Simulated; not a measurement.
# Te8Os4, r2SCAN: a self-consistent calculation at fixed positions

Program: an electronic-structure code (development build), plane waves with its own PAW datasets. The cell is a crystal's, with a point defect. It was generated, and needn't be a real material.

## Input

Lengths are in Å, energies in eV and positions fractional. Keys for the starting density, mixing and convergence are left out.

```yaml
crystal:
  lattice:
    - [6.317953, 0.036811, 0.002121]
    - [0.036811, 6.394425, -0.098866]
    - [0.002121, -0.098866, 6.386275]
  atoms:
    - { symbol: Te, position: [0.01825, 0.990777, 0.958802] }
    - { symbol: Os, position: [0.514692, 0.967682, 0.491159] }
    - { symbol: Os, position: [0.546036, 0.499939, 0.005079] }
    - { symbol: Os, position: [0.993505, 0.465652, 0.487143] }
    - { symbol: Te, position: [0.347115, 0.435098, 0.427431] }
    - { symbol: Te, position: [0.108426, 0.603582, 0.854084] }
    - { symbol: Te, position: [0.844016, 0.106035, 0.593012] }
    - { symbol: Te, position: [0.606324, 0.885736, 0.130307] }
    - { symbol: Te, position: [0.615195, 0.596765, 0.604844] }
    - { symbol: Te, position: [0.87125, 0.393499, 0.06999] }
    - { symbol: Te, position: [0.08906, 0.879916, 0.346873] }
    - { symbol: Os, position: [0.366142, 0.074334, 0.886613] }
kpoints:
  mp_grid: { grid: [3, 3, 3], shift: [0.5, 0.0, 0.0] }
magnetization:
  spin_polarized: false
scf:
  occupations: { method: cold, width: 0.0365 }
  lower_state_search: "off"
hamiltonian:
  pseudopotentials: { kind: paw }
  xc: r2scan
basis:
  ecutwfc: 500
```

## Result

- Free energy: -101533.4285 eV per cell, -8461.1190 eV per atom (its zero depends on the PAW datasets)
- Energy extrapolated to zero smearing: -101533.4285 eV per cell
- Valence electrons: 192
- k-points at the start of the run: 14
- Spin: not polarised

Electrons near each atom are the smooth valence density's integral over a sphere (radii in Å: Te 1.40, Os 1.40). The spheres may overlap, only waves up to 11 Å⁻¹ are summed, and the values aren't ionic charges.

| Atom | Electrons |
|---|---|
| Te 1 | 14.69 |
| Os 2 | 15.21 |
| Os 3 | 15.17 |
| Os 4 | 15.32 |
| Te 5 | 14.71 |
| Te 6 | 14.45 |
| Te 7 | 14.54 |
| Te 8 | 14.50 |
| Te 9 | 14.61 |
| Te 10 | 14.75 |
| Te 11 | 14.32 |
| Os 12 | 15.02 |

Long-wave Fourier components of the smooth valence density, as its integral over the cell times exp(-iG·r), in electrons:

| h k l | d, Å | Re | Im |
|---|---|---|---|
| 0 1 0 | 6.392 | -2.18 | 6.57 |
| 0 0 1 | 6.384 | -2.40 | 3.92 |
| 1 0 0 | 6.318 | 1.51 | 5.69 |
| 0 1 -1 | 4.588 | -0.45 | 2.69 |
| 1 1 0 | 4.519 | 0.93 | -8.00 |
| 1 0 1 | 4.493 | 4.09 | 1.45 |
| 1 0 -1 | 4.488 | 0.60 | -1.60 |
| 1 -1 0 | 4.467 | -5.15 | 4.22 |
| 0 1 1 | 4.449 | 9.07 | -2.40 |
| 1 1 -1 | 3.726 | 5.99 | -13.2 |
| 1 -1 1 | 3.699 | 7.45 | -20.0 |
| 1 1 1 | 3.652 | 6.11 | -10.6 |
| 1 -1 -1 | 3.623 | 1.14 | -18.1 |
| 0 2 0 | 3.196 | 62.5 | 9.55 |

This state isn't known to be the ground state.
